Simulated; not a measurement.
# KNb4O6, r2SCAN: a self-consistent calculation at fixed positions

Program: an electronic-structure code (development build), plane waves with its own PAW datasets. The cell matches entry 1544561 of the Crystallography Open Database, at 1.046 times its volume per atom.

## Input

Lengths are in Å, energies in eV and positions fractional. Keys for the starting density, mixing and convergence are left out.

```yaml
crystal:
  lattice:
    - [4.20203608, 0.0, 0.0]
    - [0.0, 4.20203608, 0.0]
    - [0.0, 0.0, 8.38052224]
  atoms:
    - { symbol: K, position: [0.0, 0.0, 0.0] }
    - { symbol: Nb, position: [0.0, 0.5, 0.5] }
    - { symbol: Nb, position: [0.5, 0.0, 0.5] }
    - { symbol: Nb, position: [0.5, 0.5, 0.2418] }
    - { symbol: Nb, position: [0.5, 0.5, 0.7582] }
    - { symbol: O, position: [0.5, 0.5, 0.0] }
    - { symbol: O, position: [0.5, 0.0, 0.247] }
    - { symbol: O, position: [0.0, 0.5, 0.247] }
    - { symbol: O, position: [0.5, 0.0, 0.753] }
    - { symbol: O, position: [0.0, 0.5, 0.753] }
    - { symbol: O, position: [0.0, 0.0, 0.5] }
kpoints:
  mp_grid: { grid: [4, 4, 2], shift: [0.5, 0.5, 0.5] }
magnetization:
  spin_polarized: false
scf:
  occupations: { method: fermi_dirac }
  lower_state_search: "off"
hamiltonian:
  pseudopotentials: { kind: paw }
  xc: r2scan
basis:
  ecutwfc: 500
```

## Result

- Free energy: -23220.1252 eV per cell, -2110.9205 eV per atom (its zero depends on the PAW datasets)
- Energy extrapolated to zero smearing: -23220.0870 eV per cell
- Valence electrons: 97
- k-points at the start of the run: 3
- Spin: not polarised

Electrons near each atom are the smooth valence density's integral over a sphere (radii in Å: K 1.40, Nb 1.40, O 0.95). The spheres may overlap, only waves up to 11 Å⁻¹ are summed, and the values aren't ionic charges.

| Atom | Electrons |
|---|---|
| K 1 | 7.86 |
| Nb 2 | 11.63 |
| Nb 3 | 11.63 |
| Nb 4 | 11.49 |
| Nb 5 | 11.49 |
| O 6 | 5.72 |
| O 7 | 5.76 |
| O 8 | 5.76 |
| O 9 | 5.76 |
| O 10 | 5.76 |
| O 11 | 5.84 |

Long-wave Fourier components of the smooth valence density, as its integral over the cell times exp(-iG·r), in electrons:

| h k l | d, Å | Re | Im |
|---|---|---|---|
| 0 0 1 | 8.380 | -13.7 | 0.00 |
| 0 1 0 | 4.202 | -11.7 | 0.00 |
| 1 0 0 | 4.202 | -11.7 | 0.00 |
| 0 0 2 | 4.190 | -3.36 | 0.00 |
| 0 1 1 | 3.756 | -4.53 | 0.00 |
| 0 1 -1 | 3.756 | -4.53 | 0.00 |
| 1 0 1 | 3.756 | -4.53 | 0.00 |
| 1 0 -1 | 3.756 | -4.53 | 0.00 |
| 1 1 0 | 2.971 | -3.83 | 0.00 |
| 1 -1 0 | 2.971 | -3.83 | 0.00 |
| 0 1 2 | 2.967 | 17.6 | 0.00 |
| 0 1 -2 | 2.967 | 17.6 | 0.00 |
| 1 0 2 | 2.967 | 17.6 | 0.00 |
| 1 0 -2 | 2.967 | 17.6 | 0.00 |

This state isn't known to be the ground state.
